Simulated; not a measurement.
# SeF3V, r2SCAN with spin-orbit coupling: a self-consistent calculation at fixed positions

Program: an electronic-structure code (development build), plane waves with its own PAW datasets. The cell is a known structure type with other elements put in, then strained and with its atoms displaced. It was generated, and needn't be a real material.

## Input

Lengths are in Å, energies in eV and positions fractional. Keys for the starting density, mixing and convergence are left out.

```yaml
crystal:
  lattice:
    - [3.697295, 0.009306, -0.054506]
    - [0.009306, 3.853387, -0.044334]
    - [-0.054506, -0.044334, 3.904635]
  atoms:
    - { symbol: Se, position: [0.972968, 0.961858, 0.947155] }
    - { symbol: F, position: [0.463844, 0.474143, 0.974685] }
    - { symbol: F, position: [0.014989, 0.487982, 0.51354] }
    - { symbol: F, position: [0.551269, 0.975004, 0.559926] }
    - { symbol: V, position: [0.491067, 0.454612, 0.455142], spin: 2, spin_axis: [0.95338, 0.30178, -0.00254] }
kpoints:
  mp_grid: { grid: [5, 5, 5], shift: [0.5, 0.5, 0.0] }
magnetization:
  noncollinear: true
  spin_orbit: true
scf:
  occupations: { method: fermi_dirac, width: 0.0278 }
hamiltonian:
  pseudopotentials: { kind: paw_fr }
  xc: r2scan
basis:
  ecutwfc: 500
```

## Result

- Free energy: -10819.0707 eV per cell, -2163.8141 eV per atom (its zero depends on the PAW datasets)
- Energy extrapolated to zero smearing: -10819.0670 eV per cell
- Valence electrons: 50
- k-points at the start of the run: 125
- Spin: spinor wavefunctions
- Total spin moment of the cell: about (0.1, 0.0, 0.0) μB

Electrons near each atom are the smooth valence density's integral over a sphere (radii in Å: Se 1.40, F 0.96, V 1.40). The spheres may overlap, only waves up to 11 Å⁻¹ are summed, and the values aren't ionic charges. The spin moments are the program's own, under a smooth weight round each atom that overlaps its neighbours', so an atom can show some of a neighbour's spin and they needn't add up to the total.

| Atom | Electrons | Spin moment (x, y, z), μB |
|---|---|---|
| Se 1 | 14.80 | -1.12, -0.35, 0.00 |
| F 2 | 6.82 | 0.06, 0.02, 0.00 |
| F 3 | 6.86 | 0.16, 0.05, 0.00 |
| F 4 | 6.82 | -0.02, -0.01, 0.00 |
| V 5 | 13.23 | 1.85, 0.59, 0.00 |

Long-wave Fourier components of the smooth valence density, as its integral over the cell times exp(-iG·r), in electrons:

| h k l | d, Å | Re | Im |
|---|---|---|---|
| 0 0 1 | 3.903 | -3.06 | 5.01 |
| 0 1 0 | 3.853 | -3.11 | -0.26 |
| 1 0 0 | 3.696 | -2.84 | 1.48 |
| 0 1 -1 | 2.773 | 13.5 | -2.72 |
| 1 0 -1 | 2.723 | 12.3 | -3.37 |
| 0 1 1 | 2.711 | 10.2 | 9.03 |
| 1 1 0 | 2.673 | 10.9 | 9.40 |
| 1 -1 0 | 2.661 | 12.9 | 1.09 |
| 1 0 1 | 2.646 | 10.1 | 3.03 |
| 1 1 -1 | 2.244 | 15.3 | 2.52 |
| 1 -1 -1 | 2.204 | 15.4 | -1.44 |
| 1 -1 1 | 2.194 | 13.3 | -1.59 |
| 1 1 1 | 2.169 | 12.9 | 1.59 |
| 0 0 2 | 1.951 | 21.2 | 5.57 |

This state isn't known to be the ground state.
